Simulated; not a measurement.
# F8Na2Au2, LDA: a self-consistent calculation at fixed positions

Program: an electronic-structure code (development build), plane waves with its own PAW datasets. The cell is a slab in vacuum. It was generated, and needn't be a real material.

## Input

Lengths are in Å, energies in eV and positions fractional. Keys for the starting density, mixing and convergence are left out.

```yaml
crystal:
  lattice:
    - [6.463944, 0.0, 0.0]
    - [2.368988, 5.015032, 0.0]
    - [0.0, 0.0, 22.05596027]
  atoms:
    - { symbol: F, position: [0.050702, 0.660955, 0.54227158] }
    - { symbol: F, position: [0.113787, 0.129806, 0.57433521] }
    - { symbol: F, position: [0.88483, 0.379826, 0.46584297] }
    - { symbol: F, position: [0.815996, 0.912495, 0.43333755] }
    - { symbol: F, position: [0.696085, 0.476971, 0.59344993] }
    - { symbol: F, position: [0.306039, 0.174576, 0.40655007] }
    - { symbol: F, position: [0.532189, 0.906881, 0.5140522] }
    - { symbol: F, position: [0.469314, 0.442327, 0.4820158] }
    - { symbol: Na, position: [0.788879, 0.108953, 0.52799909] }
    - { symbol: Na, position: [0.557289, 0.717143, 0.42014353] }
    - { symbol: Au, position: [0.17822, 0.415776, 0.47567267] }
    - { symbol: Au, position: [0.407788, 0.801432, 0.58519557] }
kpoints:
  mp_grid: { grid: [3, 4, 1], shift: [0.0, 0.5, 0.0] }
magnetization:
  spin_polarized: false
scf:
  occupations: { method: fermi_dirac }
hamiltonian:
  pseudopotentials: { kind: paw }
  xc: lda
basis:
  ecutwfc: 420
efield:
  axis: 3
  dipole_correction: true
```

## Result

- Free energy: -35006.6534 eV per cell, -2917.2211 eV per atom (its zero depends on the PAW datasets)
- Energy extrapolated to zero smearing: -35006.5747 eV per cell
- Valence electrons: 112
- k-points at the start of the run: 6
- Spin: not polarised

Electrons near each atom are the smooth valence density's integral over a sphere (radii in Å: F 0.96, Na 1.40, Au 1.40). The spheres may overlap, only waves up to 11 Å⁻¹ are summed, and the values aren't ionic charges.

| Atom | Electrons |
|---|---|
| F 1 | 6.65 |
| F 2 | 6.61 |
| F 3 | 6.63 |
| F 4 | 6.52 |
| F 5 | 6.63 |
| F 6 | 6.64 |
| F 7 | 6.61 |
| F 8 | 6.66 |
| Na 9 | 8.38 |
| Na 10 | 8.29 |
| Au 11 | 18.08 |
| Au 12 | 17.84 |

Long-wave Fourier components of the smooth valence density, as the integral over the cell of the density times exp(-iG·r), in electrons:

| h k l | d, Å | Re | Im |
|---|---|---|---|
| 0 0 1 | 22.056 | -103 | 4.45 |
| 0 0 2 | 11.028 | 78.6 | -6.80 |
| 0 0 3 | 7.352 | -46.3 | 5.93 |
| 1 0 0 | 5.845 | -10.3 | -8.64 |
| 1 0 1 | 5.650 | 8.93 | 5.57 |
| 1 0 -1 | 5.650 | 6.92 | 9.79 |
| 0 0 4 | 5.514 | 14.8 | -2.08 |
| 1 0 2 | 5.164 | -3.56 | -1.86 |
| 1 0 -2 | 5.164 | 0.22 | -8.46 |
| 0 1 0 | 5.015 | -6.18 | 3.70 |
| 1 1 0 | 5.007 | -10.6 | -15.0 |
| 0 1 1 | 4.890 | 0.45 | -0.16 |
| 0 1 -1 | 4.890 | 12.9 | -4.18 |
| 1 1 1 | 4.883 | 20.5 | 20.7 |

This state isn't known to be the ground state.
